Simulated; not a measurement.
# Pd4Lu3Ge4, PBE: a self-consistent calculation at fixed positions

Program: an electronic-structure code (development build), plane waves with its own PAW datasets. The cell is a known structure type with other elements put in, then strained and with its atoms displaced. It was generated, and needn't be a real material.

## Input

Lengths are in Å, energies in eV and positions fractional. Keys for the starting density, mixing and convergence are left out.

```yaml
crystal:
  lattice:
    - [-0.000786, -0.0023, 4.196321]
    - [6.963157, -3.456177, 2.098757]
    - [6.994816, 3.518303, -2.101381]
  atoms:
    - { symbol: Pd, position: [0.701295, 0.981592, 0.351268] }
    - { symbol: Pd, position: [0.329775, 0.040273, 0.606487] }
    - { symbol: Pd, position: [0.280794, 0.358711, 0.961917] }
    - { symbol: Pd, position: [0.798808, 0.576724, 0.07774] }
    - { symbol: Lu, position: [0.503321, 0.371294, 0.396002] }
    - { symbol: Lu, position: [0.509978, 0.634333, 0.627436] }
    - { symbol: Lu, position: [0.970281, 0.028127, 0.962937] }
    - { symbol: Ge, position: [0.16494, 0.323042, 0.684626] }
    - { symbol: Ge, position: [0.801173, 0.665341, 0.3065] }
    - { symbol: Ge, position: [0.032708, 0.227323, 0.238023] }
    - { symbol: Ge, position: [0.982787, 0.807438, 0.786154] }
kpoints:
  mp_grid: { grid: [5, 3, 3], shift: [0.0, 0.0, 0.5] }
magnetization:
  spin_polarized: false
scf:
  occupations: { method: fermi_dirac }
  lower_state_search: "off"
hamiltonian:
  pseudopotentials: { kind: paw }
  xc: pbe
basis:
  ecutwfc: 420
```

## Result

- Free energy: -89275.7052 eV per cell, -8115.9732 eV per atom (its zero depends on the PAW datasets)
- Energy extrapolated to zero smearing: -89275.6112 eV per cell
- Valence electrons: 203
- k-points at the start of the run: 23
- Spin: not polarised

Electrons near each atom are the smooth valence density's integral over a sphere (radii in Å: Pd 1.40, Lu 1.40, Ge 1.40). The spheres may overlap, only waves up to 11 Å⁻¹ are summed, and the values aren't ionic charges.

| Atom | Electrons |
|---|---|
| Pd 1 | 17.36 |
| Pd 2 | 17.55 |
| Pd 3 | 17.43 |
| Pd 4 | 17.66 |
| Lu 5 | 23.00 |
| Lu 6 | 22.85 |
| Lu 7 | 22.79 |
| Ge 8 | 13.37 |
| Ge 9 | 13.28 |
| Ge 10 | 13.51 |
| Ge 11 | 13.09 |

Long-wave Fourier components of the smooth valence density, as its integral over the cell times exp(-iG·r), in electrons:

| h k l | d, Å | Re | Im |
|---|---|---|---|
| 0 1 1 | 6.979 | -8.64 | 4.78 |
| 0 0 1 | 6.259 | -9.65 | 0.37 |
| 0 1 0 | 6.215 | -6.96 | -11.8 |
| 1 0 -1 | 4.019 | 15.4 | 1.90 |
| 1 1 0 | 4.018 | -8.28 | -1.29 |
| 0 1 2 | 3.886 | 16.6 | 2.82 |
| 0 2 1 | 3.854 | 7.03 | -4.07 |
| 1 1 -1 | 3.597 | -3.75 | -4.49 |
| 1 0 0 | 3.594 | 1.75 | 5.62 |
| 0 2 2 | 3.489 | -7.32 | 2.89 |
| 0 1 -1 | 3.486 | 17.3 | -9.85 |
| 1 0 -2 | 3.204 | 6.99 | -15.1 |
| 1 1 1 | 3.200 | 7.11 | 12.8 |
| 1 2 0 | 3.191 | 20.8 | 11.5 |

This state isn't known to be the ground state.
